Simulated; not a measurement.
# Zn2CaSb2, PBEsol: a self-consistent calculation at fixed positions

Program: an electronic-structure code (development build), plane waves with its own PAW datasets. The cell is a slab in vacuum. It was generated, and needn't be a real material.

## Input

Lengths are in Å, energies in eV and positions fractional. Keys for the starting density, mixing and convergence are left out.

```yaml
crystal:
  lattice:
    - [7.218892, 0.0, 0.0]
    - [-0.066126, 4.398399, 0.0]
    - [0.0, 0.0, 19.51202144]
  atoms:
    - { symbol: Zn, position: [0.631607, 0.937275, 0.55377882] }
    - { symbol: Zn, position: [0.359937, 0.419798, 0.48375439] }
    - { symbol: Ca, position: [0.96803, 0.958285, 0.43562888] }
    - { symbol: Sb, position: [0.207705, 0.878768, 0.56437112] }
    - { symbol: Sb, position: [0.705959, 0.429741, 0.48378704] }
kpoints:
  mp_grid: { grid: [3, 4, 1], shift: [0.5, 0.5, 0.0] }
magnetization:
  spin_polarized: false
scf:
  occupations: { method: fermi_dirac, width: 0.0828 }
  lower_state_search: "off"
hamiltonian:
  pseudopotentials: { kind: paw }
  xc: pbesol
efield:
  axis: 3
  dipole_correction: true
  amplitude: -0.097
basis:
  ecutwfc: 420
```

## Result

- Free energy: -21170.2529 eV per cell, -4234.0506 eV per atom (its zero depends on the PAW datasets)
- Energy extrapolated to zero smearing: -21170.2406 eV per cell
- Valence electrons: 64
- k-points at the start of the run: 6
- Spin: not polarised

Electrons near each atom are the smooth valence density's integral over a sphere (radii in Å: Zn 1.40, Ca 1.40, Sb 1.40). The spheres may overlap, only waves up to 11 Å⁻¹ are summed, and the values aren't ionic charges.

| Atom | Electrons |
|---|---|
| Zn 1 | 11.04 |
| Zn 2 | 11.12 |
| Ca 3 | 8.42 |
| Sb 4 | 12.99 |
| Sb 5 | 13.29 |

Long-wave Fourier components of the smooth valence density, as its integral over the cell times exp(-iG·r), in electrons:

| h k l | d, Å | Re | Im |
|---|---|---|---|
| 0 0 1 | 19.512 | -60.4 | 3.31 |
| 0 0 2 | 9.756 | 50.4 | -5.65 |
| 1 0 0 | 7.218 | -6.36 | 1.24 |
| 1 0 1 | 6.770 | 10.4 | -4.78 |
| 1 0 -1 | 6.770 | 3.20 | 1.49 |
| 0 0 3 | 6.504 | -36.6 | 6.38 |
| 1 0 2 | 5.803 | -14.0 | 8.26 |
| 1 0 -2 | 5.803 | -1.71 | -2.90 |
| 0 0 4 | 4.878 | 22.1 | -5.37 |
| 1 0 3 | 4.832 | 16.1 | -10.7 |
| 1 0 -3 | 4.832 | 2.09 | 2.93 |
| 0 1 0 | 4.398 | 5.14 | 3.80 |
| 0 1 1 | 4.291 | -8.09 | 2.66 |
| 0 1 -1 | 4.291 | 1.06 | -8.33 |

This state isn't known to be the ground state.
